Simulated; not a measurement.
# F6MnTi, RPBE with spin-orbit coupling: a self-consistent calculation at fixed positions

Program: an electronic-structure code (development build), plane waves with its own PAW datasets. The cell is a known structure type with other elements put in, at an estimated volume. It was generated, and needn't be a real material.

## Input

Lengths are in Å, energies in eV and positions fractional. Keys for the starting density, mixing and convergence are left out.

```yaml
crystal:
  lattice:
    - [5.05214377, 0.0, 0.0]
    - [-2.52607138, 4.37528762, 0.0]
    - [0.0, -2.91685605, 4.53783192]
  atoms:
    - { symbol: F, position: [0.421, 0.23, 0.249] }
    - { symbol: F, position: [0.019, 0.44, 0.249] }
    - { symbol: F, position: [0.809, 0.828, 0.249] }
    - { symbol: F, position: [0.579, 0.77, 0.751] }
    - { symbol: F, position: [0.981, 0.56, 0.751] }
    - { symbol: F, position: [0.191, 0.172, 0.751] }
    - { symbol: Mn, position: [0.5, 0.0, 0.5], spin: 4.5, spin_axis: [1.0, 0.0, 0.0] }
    - { symbol: Ti, position: [0.0, 0.0, 0.0], spin: 1, spin_axis: [1.0, 0.0, 0.0] }
kpoints:
  mp_grid: { grid: [4, 5, 4], shift: [0.0, 0.5, 0.5] }
magnetization:
  noncollinear: true
  spin_orbit: true
scf:
  occupations: { method: fermi_dirac }
hamiltonian:
  pseudopotentials: { kind: paw_fr }
  xc: rpbe
basis:
  ecutwfc: 420
```

## Result

- Free energy: -11276.8569 eV per cell, -1409.6071 eV per atom (its zero depends on the PAW datasets)
- Energy extrapolated to zero smearing: -11276.8569 eV per cell
- Valence electrons: 69
- k-points at the start of the run: 40
- Spin: spinor wavefunctions
- Total spin moment of the cell: about (5.0, 0.0, 0.0) μB

Electrons near each atom are the smooth valence density's integral over a sphere (radii in Å: F 0.96, Mn 1.40, Ti 1.40). The spheres may overlap, only waves up to 11 Å⁻¹ are summed, and the values aren't ionic charges. The spin moments are the program's own, under a smooth weight round each atom that overlaps its neighbours', so an atom can show some of a neighbour's spin and they needn't add up to the total.

| Atom | Electrons | Spin moment (x, y, z), μB |
|---|---|---|
| F 1 | 6.70 | 0.08, 0.00, 0.00 |
| F 2 | 6.70 | 0.08, 0.00, 0.00 |
| F 3 | 6.70 | 0.08, 0.00, 0.00 |
| F 4 | 6.70 | 0.08, 0.00, 0.00 |
| F 5 | 6.70 | 0.08, 0.00, 0.00 |
| F 6 | 6.70 | 0.08, 0.00, 0.00 |
| Mn 7 | 13.54 | 4.34, 0.00, 0.00 |
| Ti 8 | 11.75 | 0.04, 0.00, 0.00 |

Long-wave Fourier components of the smooth valence density, as its integral over the cell times exp(-iG·r), in electrons:

| h k l | d, Å | Re | Im |
|---|---|---|---|
| 0 0 1 | 4.538 | -2.95 | 0.00 |
| 0 1 -1 | 4.165 | 2.74 | 0.00 |
| 1 0 0 | 4.165 | 2.74 | 0.00 |
| 1 -1 0 | 4.165 | 2.74 | 0.00 |
| 0 1 0 | 3.680 | 15.3 | 0.00 |
| 1 0 -1 | 3.680 | 15.3 | 0.00 |
| 1 -1 1 | 3.680 | 15.3 | 0.00 |
| 1 0 1 | 2.686 | 19.6 | 0.00 |
| 1 -1 -1 | 2.686 | 19.6 | 0.00 |
| 0 1 -2 | 2.686 | 19.6 | 0.00 |
| 1 1 -1 | 2.526 | 2.30 | 0.00 |
| 1 -2 1 | 2.526 | 2.30 | 0.00 |
| 2 -1 0 | 2.526 | 2.30 | 0.00 |
| 0 1 1 | 2.312 | -7.53 | 0.00 |

This state isn't known to be the ground state.
